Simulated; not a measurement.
# F6FeSn, a composed functional +U: a self-consistent calculation at fixed positions

Program: an electronic-structure code (development build), plane waves with its own PAW datasets. The cell is a slab in vacuum. It was generated, and needn't be a real material.

## Input

Lengths are in Å, energies in eV and positions fractional. Keys for the starting density, mixing and convergence are left out.

```yaml
crystal:
  lattice:
    - [5.615145, 0.0, 0.0]
    - [-2.491587, 4.711473, 0.0]
    - [0.0, 0.0, 20.24969603]
  atoms:
    - { symbol: F, position: [0.295621, 0.286183, 0.45877669] }
    - { symbol: F, position: [0.408844, 0.834742, 0.50006338] }
    - { symbol: F, position: [0.49386, 0.502449, 0.58024061] }
    - { symbol: F, position: [0.863814, 0.499393, 0.45968604] }
    - { symbol: F, position: [0.800721, 0.924515, 0.41975939] }
    - { symbol: F, position: [0.938963, 0.92453, 0.55081766] }
    - { symbol: Fe, position: [0.724442, 0.209594, 0.55512679] }
    - { symbol: Sn, position: [0.099244, 0.917703, 0.45628442] }
kpoints:
  mp_grid: { grid: [4, 4, 1], shift: [0.0, 0.5, 0.0] }
magnetization:
  spin_polarized: false
scf:
  occupations: { method: fermi_dirac }
  lower_state_search: "off"
hamiltonian:
  pseudopotentials: { kind: paw }
  xc: { exchange: r2scan, correlation: pbe }
  hubbard:
    projectors: all-electron-ortho-atomic
    sites: [{ species: Fe, l: d, u_eff: 5.68 }]
efield:
  axis: 3
  dipole_correction: true
  amplitude: -0.039
basis:
  ecutwfc: 500
```

## Result

- Free energy: -15374.7611 eV per cell, -1921.8451 eV per atom (its zero depends on the PAW datasets)
- Energy extrapolated to zero smearing: -15374.7600 eV per cell
- Valence electrons: 72
- k-points at the start of the run: 8
- Spin: not polarised

Electrons near each atom are the smooth valence density's integral over a sphere (radii in Å: F 0.96, Fe 1.40, Sn 1.40). The spheres may overlap, only waves up to 11 Å⁻¹ are summed, and the values aren't ionic charges.

| Atom | Electrons |
|---|---|
| F 1 | 6.84 |
| F 2 | 6.67 |
| F 3 | 6.62 |
| F 4 | 6.73 |
| F 5 | 6.79 |
| F 6 | 6.71 |
| Fe 7 | 14.36 |
| Sn 8 | 13.04 |

Eigenvalues of the Hubbard occupation matrices (for one spin):

- Fe 7 3d: 0.03 0.06 1.00 1.00 1.00

Long-wave Fourier components of the smooth valence density, as its integral over the cell times exp(-iG·r), in electrons:

| h k l | d, Å | Re | Im |
|---|---|---|---|
| 0 0 1 | 20.250 | -67.4 | 0.36 |
| 0 0 2 | 10.125 | 54.7 | -0.42 |
| 0 0 3 | 6.750 | -36.7 | -0.04 |
| 0 0 4 | 5.062 | 17.0 | 1.09 |
| 1 0 0 | 4.964 | 4.79 | 10.6 |
| 1 0 1 | 4.821 | -8.71 | -15.2 |
| 1 0 -1 | 4.821 | -0.77 | -3.28 |
| 0 1 0 | 4.712 | 12.5 | -2.44 |
| 1 -1 0 | 4.680 | 5.55 | -6.18 |
| 0 1 1 | 4.589 | -7.55 | -1.25 |
| 0 1 -1 | 4.589 | -16.4 | 5.64 |
| 1 -1 1 | 4.560 | -6.17 | 3.14 |
| 1 -1 -1 | 4.560 | -2.34 | 9.36 |
| 1 0 2 | 4.457 | 12.3 | 15.8 |

This state isn't known to be the ground state.
